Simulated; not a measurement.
# P6CoNb, r2SCAN: a self-consistent calculation at fixed positions

Program: an electronic-structure code (development build), plane waves with its own PAW datasets. The cell is a known structure type with other elements put in, then strained and with its atoms displaced. It was generated, and needn't be a real material.

## Input

Lengths are in Å, energies in eV and positions fractional. Keys for the starting density, mixing and convergence are left out.

```yaml
crystal:
  lattice:
    - [6.419047, 0.011463, -0.007132]
    - [-3.199596, 5.334144, 0.038358]
    - [-3.212387, 1.808994, 5.547995]
  atoms:
    - { symbol: P, position: [0.334266, 0.277131, 0.278526] }
    - { symbol: P, position: [0.762791, 0.855188, 0.265264] }
    - { symbol: P, position: [0.182578, 0.689862, 0.268541] }
    - { symbol: P, position: [0.67909, 0.750658, 0.737353] }
    - { symbol: P, position: [0.278599, 0.141339, 0.769793] }
    - { symbol: P, position: [0.812871, 0.350743, 0.710094] }
    - { symbol: Co, position: [0.987365, 0.012071, 0.995991] }
    - { symbol: Nb, position: [0.511323, 0.531114, 0.499989] }
kpoints:
  mp_grid: { grid: [4, 4, 3], shift: [0.0, 0.0, 0.5] }
magnetization:
  spin_polarized: false
scf:
  occupations: { method: gaussian, width: 0.0543 }
  lower_state_search: "off"
hamiltonian:
  pseudopotentials: { kind: paw }
  xc: r2scan
basis:
  ecutwfc: 500
```

## Result

- Free energy: -14241.6333 eV per cell, -1780.2042 eV per atom (its zero depends on the PAW datasets)
- Energy extrapolated to zero smearing: -14241.6265 eV per cell
- Valence electrons: 60
- k-points at the start of the run: 26
- Spin: not polarised

Electrons near each atom are the smooth valence density's integral over a sphere (radii in Å: P 1.39, Co 1.39, Nb 1.40). The spheres may overlap, only waves up to 11 Å⁻¹ are summed, and the values aren't ionic charges.

| Atom | Electrons |
|---|---|
| P 1 | 4.38 |
| P 2 | 4.30 |
| P 3 | 4.26 |
| P 4 | 4.55 |
| P 5 | 4.11 |
| P 6 | 4.32 |
| Co 7 | 16.71 |
| Nb 8 | 12.49 |

Long-wave Fourier components of the smooth valence density, as its integral over the cell times exp(-iG·r), in electrons:

| h k l | d, Å | Re | Im |
|---|---|---|---|
| 0 0 1 | 5.532 | 2.67 | 0.36 |
| 1 0 0 | 5.237 | 4.00 | 2.14 |
| 1 -1 -1 | 5.228 | 2.78 | 1.04 |
| 0 1 0 | 5.064 | 5.47 | 1.39 |
| 1 0 -1 | 4.581 | 29.1 | 0.00 |
| 1 -1 0 | 4.562 | 28.3 | 2.20 |
| 0 1 1 | 4.517 | 28.8 | -2.59 |
| 1 -1 -2 | 3.325 | 17.5 | 1.56 |
| 1 0 1 | 3.322 | 17.5 | -0.18 |
| 0 1 -1 | 3.256 | 18.3 | -2.70 |
| 2 -1 -1 | 3.209 | 16.8 | 3.35 |
| 1 1 0 | 3.118 | 16.0 | -1.40 |
| 1 -2 -1 | 3.108 | 13.2 | 3.55 |
| 1 0 -2 | 2.838 | 4.47 | 1.17 |

This state isn't known to be the ground state.
